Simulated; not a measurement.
# Ti2Si2Sm, r2SCAN: a self-consistent calculation at fixed positions

Program: an electronic-structure code (development build), plane waves with its own PAW datasets. The cell is a known structure type with other elements put in, then strained and with its atoms displaced. It was generated, and needn't be a real material.

## Input

Lengths are in Å, energies in eV and positions fractional. Keys for the starting density, mixing and convergence are left out.

```yaml
crystal:
  lattice:
    - [0.043907, 4.20805, 0.081954]
    - [4.10735, 0.043907, -0.044219]
    - [2.128542, 2.027909, -4.850549]
  atoms:
    - { symbol: Ti, position: [0.787296, 0.284972, 0.446042] }
    - { symbol: Ti, position: [0.263156, 0.71053, 0.492066] }
    - { symbol: Si, position: [0.431483, 0.349324, 0.197271] }
    - { symbol: Si, position: [0.684723, 0.628645, 0.760832] }
    - { symbol: Sm, position: [0.05299, 0.026177, 0.982428] }
kpoints:
  mp_grid: { grid: [5, 5, 4], shift: [0.0, 0.5, 0.0] }
magnetization:
  spin_polarized: false
scf:
  occupations: { method: fermi_dirac }
  lower_state_search: standard
hamiltonian:
  pseudopotentials: { kind: paw }
  xc: r2scan
basis:
  ecutwfc: 500
```

## Result

- Free energy: -14541.5233 eV per cell, -2908.3047 eV per atom (its zero depends on the PAW datasets)
- Energy extrapolated to zero smearing: -14541.3942 eV per cell
- Valence electrons: 48
- k-points at the start of the run: 51
- Spin: not polarised

Electrons near each atom are the smooth valence density's integral over a sphere (radii in Å: Ti 1.40, Si 1.40, Sm 1.40). The spheres may overlap, only waves up to 11 Å⁻¹ are summed, and the values aren't ionic charges.

| Atom | Electrons |
|---|---|
| Ti 1 | 11.20 |
| Ti 2 | 11.22 |
| Si 3 | 4.05 |
| Si 4 | 3.94 |
| Sm 5 | 13.85 |

Long-wave Fourier components of the smooth valence density, as its integral over the cell times exp(-iG·r), in electrons:

| h k l | d, Å | Re | Im |
|---|---|---|---|
| 0 0 1 | 4.866 | -5.74 | -2.25 |
| 1 0 0 | 3.917 | 8.97 | -2.76 |
| 0 1 1 | 3.813 | 8.81 | -0.95 |
| 1 0 1 | 3.805 | 8.39 | -1.54 |
| 0 1 0 | 3.753 | 4.03 | -1.97 |
| 1 1 1 | 2.970 | -4.18 | -4.36 |
| 1 -1 0 | 2.906 | -3.66 | 0.09 |
| 1 0 -1 | 2.619 | 4.82 | -2.70 |
| 0 1 2 | 2.573 | 8.29 | 0.81 |
| 1 1 0 | 2.549 | 18.1 | -5.10 |
| 1 -1 -1 | 2.544 | 18.9 | -6.62 |
| 1 1 2 | 2.522 | 19.5 | 1.07 |
| 1 0 2 | 2.520 | 4.97 | -1.50 |
| 0 1 -1 | 2.518 | 12.1 | -2.80 |

This state isn't known to be the ground state.
